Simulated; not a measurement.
# LuB6, PBE0: a self-consistent calculation at fixed positions

Program: an electronic-structure code (development build), plane waves with its own PAW datasets. The cell is a known structure type with other elements put in, then strained and with its atoms displaced. It was generated, and needn't be a real material.

## Input

Lengths are in Å, energies in eV and positions fractional. Keys for the starting density, mixing and convergence are left out.

```yaml
crystal:
  lattice:
    - [4.067692, 6.1e-05, -0.006619]
    - [6.1e-05, 4.093217, -0.00556]
    - [-0.006619, -0.00556, 4.086728]
  atoms:
    - { symbol: Lu, position: [0.007009, 0.996352, 0.0126] }
    - { symbol: B, position: [0.197212, 0.483701, 0.504588] }
    - { symbol: B, position: [0.49914, 0.19133, 0.504526] }
    - { symbol: B, position: [0.793119, 0.511585, 0.493033] }
    - { symbol: B, position: [0.507006, 0.788424, 0.519189] }
    - { symbol: B, position: [0.528255, 0.499649, 0.223058] }
    - { symbol: B, position: [0.474092, 0.514609, 0.813854] }
kpoints:
  mp_grid: { grid: [3, 3, 3], shift: [0, 0, 0] }
magnetization:
  spin_polarized: false
scf:
  occupations: { method: fermi_dirac }
hamiltonian:
  pseudopotentials: { kind: paw }
  xc: pbe0
basis:
  ecutwfc: 420
```

## Result

The hybrid ran on the mesh above. Its free energy and density were then corrected to a 5×5×5 mesh, by adding the change that a PBE run showed between the two meshes.

- Free energy: -15667.8850 eV per cell, -2238.2693 eV per atom (its zero depends on the PAW datasets)
- Valence electrons: 43
- k-points at the start of the run: 14
- Spin: not polarised

Electrons near each atom are the smooth valence density's integral over a sphere (radii in Å: Lu 1.40, B 1.15). The spheres may overlap, only waves up to 11 Å⁻¹ are summed, and the values aren't ionic charges.

| Atom | Electrons |
|---|---|
| Lu 1 | 22.62 |
| B 2 | 3.66 |
| B 3 | 3.60 |
| B 4 | 3.86 |
| B 5 | 3.85 |
| B 6 | 3.86 |
| B 7 | 3.60 |

Long-wave Fourier components of the smooth valence density, as the integral over the cell of the density times exp(-iG·r), in electrons:

| h k l | d, Å | Re | Im |
|---|---|---|---|
| 0 1 0 | 4.093 | 12.9 | 0.67 |
| 0 0 1 | 4.087 | 12.8 | -1.44 |
| 1 0 0 | 4.068 | 12.9 | -0.72 |
| 0 1 -1 | 2.896 | 18.0 | 1.53 |
| 0 1 1 | 2.888 | 17.5 | -0.71 |
| 1 0 -1 | 2.888 | 17.3 | 0.55 |
| 1 1 0 | 2.885 | 17.4 | -0.64 |
| 1 -1 0 | 2.885 | 18.0 | -0.97 |
| 1 0 1 | 2.878 | 18.2 | -2.30 |
| 1 1 -1 | 2.362 | 16.6 | 1.06 |
| 1 -1 -1 | 2.357 | 16.5 | 0.34 |
| 1 -1 1 | 2.357 | 15.2 | -2.22 |
| 1 1 1 | 2.352 | 16.1 | -1.47 |
| 0 2 0 | 2.047 | 14.3 | 0.36 |

This state isn't known to be the ground state.
